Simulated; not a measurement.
# PdCu3Tm3Ge4, PBE: a self-consistent calculation at fixed positions

Program: an electronic-structure code (development build), plane waves with its own PAW datasets. The cell is a crystal's, with a point defect. It was generated, and needn't be a real material.

## Input

Lengths are in Å, energies in eV and positions fractional. Keys for the starting density, mixing and convergence are left out.

```yaml
crystal:
  lattice:
    - [-0.024535, -0.145124, 4.136117]
    - [0.242804, -6.739479, 0.231518]
    - [6.73484, 3.189532, -2.224564]
  atoms:
    - { symbol: Pd, position: [0.328946, 0.143932, 0.662989] }
    - { symbol: Cu, position: [0.6755, 0.85781, 0.33408] }
    - { symbol: Cu, position: [0.348789, 0.529378, 0.667549] }
    - { symbol: Cu, position: [0.675754, 0.476461, 0.344141] }
    - { symbol: Tm, position: [0.137364, 0.118252, 0.259623] }
    - { symbol: Tm, position: [0.871975, 0.872128, 0.740855] }
    - { symbol: Ge, position: [0.508285, 0.806746, 0.00654] }
    - { symbol: Ge, position: [0.494523, 0.193945, 0.997929] }
    - { symbol: Ge, position: [0.220278, 0.721428, 0.437012] }
    - { symbol: Ge, position: [0.77986, 0.282756, 0.564097] }
    - { symbol: Tm, position: [0.980045, 0.509993, 0.99334] }
kpoints:
  mp_grid: { grid: [5, 3, 3], shift: [0.5, 0.5, 0.0] }
magnetization:
  spin_polarized: false
scf:
  occupations: { method: fermi_dirac }
  lower_state_search: "off"
hamiltonian:
  pseudopotentials: { kind: paw }
  xc: pbe
basis:
  ecutwfc: 420
```

## Result

- Free energy: -82768.0411 eV per cell, -7524.3674 eV per atom (its zero depends on the PAW datasets)
- Energy extrapolated to zero smearing: -82767.4448 eV per cell
- Valence electrons: 200
- k-points at the start of the run: 23
- Spin: not polarised

Electrons near each atom are the smooth valence density's integral over a sphere (radii in Å: Pd 1.40, Cu 1.40, Tm 1.40, Ge 1.40). The spheres may overlap, only waves up to 11 Å⁻¹ are summed, and the values aren't ionic charges.

| Atom | Electrons |
|---|---|
| Pd 1 | 17.60 |
| Cu 2 | 18.78 |
| Cu 3 | 18.75 |
| Cu 4 | 18.70 |
| Tm 5 | 20.97 |
| Tm 6 | 20.98 |
| Ge 7 | 13.28 |
| Ge 8 | 13.22 |
| Ge 9 | 13.17 |
| Ge 10 | 13.25 |
| Tm 11 | 20.93 |

Long-wave Fourier components of the smooth valence density, as its integral over the cell times exp(-iG·r), in electrons:

| h k l | d, Å | Re | Im |
|---|---|---|---|
| 0 0 1 | 6.830 | -15.9 | -0.14 |
| 0 1 0 | 6.208 | -0.96 | 4.01 |
| 0 1 -1 | 5.857 | -0.64 | 4.26 |
| 1 0 -1 | 3.969 | -4.76 | -0.24 |
| 1 0 0 | 3.935 | -6.46 | 5.23 |
| 0 1 1 | 3.904 | -1.20 | -3.50 |
| 0 1 -2 | 3.646 | -5.89 | -0.25 |
| 1 1 -1 | 3.632 | 7.46 | -3.24 |
| 0 0 2 | 3.415 | -8.57 | 3.87 |
| 1 -1 0 | 3.412 | 12.7 | -3.79 |
| 0 2 -1 | 3.357 | 10.5 | -2.76 |
| 1 1 0 | 3.242 | -14.0 | -2.07 |
| 1 1 -2 | 3.173 | -19.1 | 2.20 |
| 1 -1 -1 | 3.115 | -13.2 | -2.36 |

This state isn't known to be the ground state.
